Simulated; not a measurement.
# Bi2Na6, r2SCAN: a self-consistent calculation at fixed positions

Program: an electronic-structure code (development build), plane waves with its own PAW datasets. The cell matches entry 1010291 of the Crystallography Open Database, at 1.027 times its volume per atom.

## Input

Lengths are in Å, energies in eV and positions fractional. Keys for the starting density, mixing and convergence are left out.

```yaml
crystal:
  lattice:
    - [5.497363, 0.0, 0.0]
    - [-2.748682, 4.76086, 0.0]
    - [0.0, 0.0, 9.742482]
  atoms:
    - { symbol: Bi, position: [0.3333, 0.6667, 0.25] }
    - { symbol: Bi, position: [0.6666, 0.3333, 0.75] }
    - { symbol: Na, position: [0.0, 0.0, 0.25] }
    - { symbol: Na, position: [0.0, 0.0, 0.75] }
    - { symbol: Na, position: [0.3333, 0.6667, 0.583] }
    - { symbol: Na, position: [0.6666, 0.3333, 0.083] }
    - { symbol: Na, position: [0.3333, 0.6667, 0.917] }
    - { symbol: Na, position: [0.6667, 0.3334, 0.417] }
kpoints:
  mp_grid: { grid: [4, 4, 2], shift: [0.0, 0.0, 0.5] }
magnetization:
  spin_polarized: false
scf:
  occupations: { method: fermi_dirac }
  lower_state_search: "off"
hamiltonian:
  pseudopotentials: { kind: paw }
  xc: r2scan
basis:
  ecutwfc: 500
```

## Result

- Free energy: -33757.8233 eV per cell, -4219.7279 eV per atom (its zero depends on the PAW datasets)
- Energy extrapolated to zero smearing: -33757.8219 eV per cell
- Valence electrons: 84
- k-points at the start of the run: 16
- Spin: not polarised

Electrons near each atom are the smooth valence density's integral over a sphere (radii in Å: Bi 1.40, Na 1.40). The spheres may overlap, only waves up to 11 Å⁻¹ are summed, and the values aren't ionic charges.

| Atom | Electrons |
|---|---|
| Bi 1 | 12.94 |
| Bi 2 | 12.94 |
| Na 3 | 8.26 |
| Na 4 | 8.26 |
| Na 5 | 8.21 |
| Na 6 | 8.21 |
| Na 7 | 8.21 |
| Na 8 | 8.21 |

Long-wave Fourier components of the smooth valence density, as its integral over the cell times exp(-iG·r), in electrons:

| h k l | d, Å | Re | Im |
|---|---|---|---|
| 0 0 2 | 4.871 | -23.4 | 0.00 |
| 0 1 0 | 4.761 | -11.6 | 0.00 |
| 1 -1 0 | 4.761 | -11.6 | -0.01 |
| 1 0 0 | 4.761 | -11.6 | -0.01 |
| 0 1 1 | 4.277 | 5.91 | 0.00 |
| 0 1 -1 | 4.277 | -5.90 | 0.00 |
| 1 -1 1 | 4.277 | 5.90 | 0.00 |
| 1 -1 -1 | 4.277 | -5.90 | 0.00 |
| 1 0 1 | 4.277 | -5.90 | -0.01 |
| 1 0 -1 | 4.277 | 5.90 | 0.00 |
| 0 1 2 | 3.405 | -12.0 | 0.00 |
| 0 1 -2 | 3.405 | -12.0 | 0.00 |
| 1 -1 2 | 3.405 | -12.0 | 0.00 |
| 1 -1 -2 | 3.405 | -12.0 | 0.00 |

This state isn't known to be the ground state.
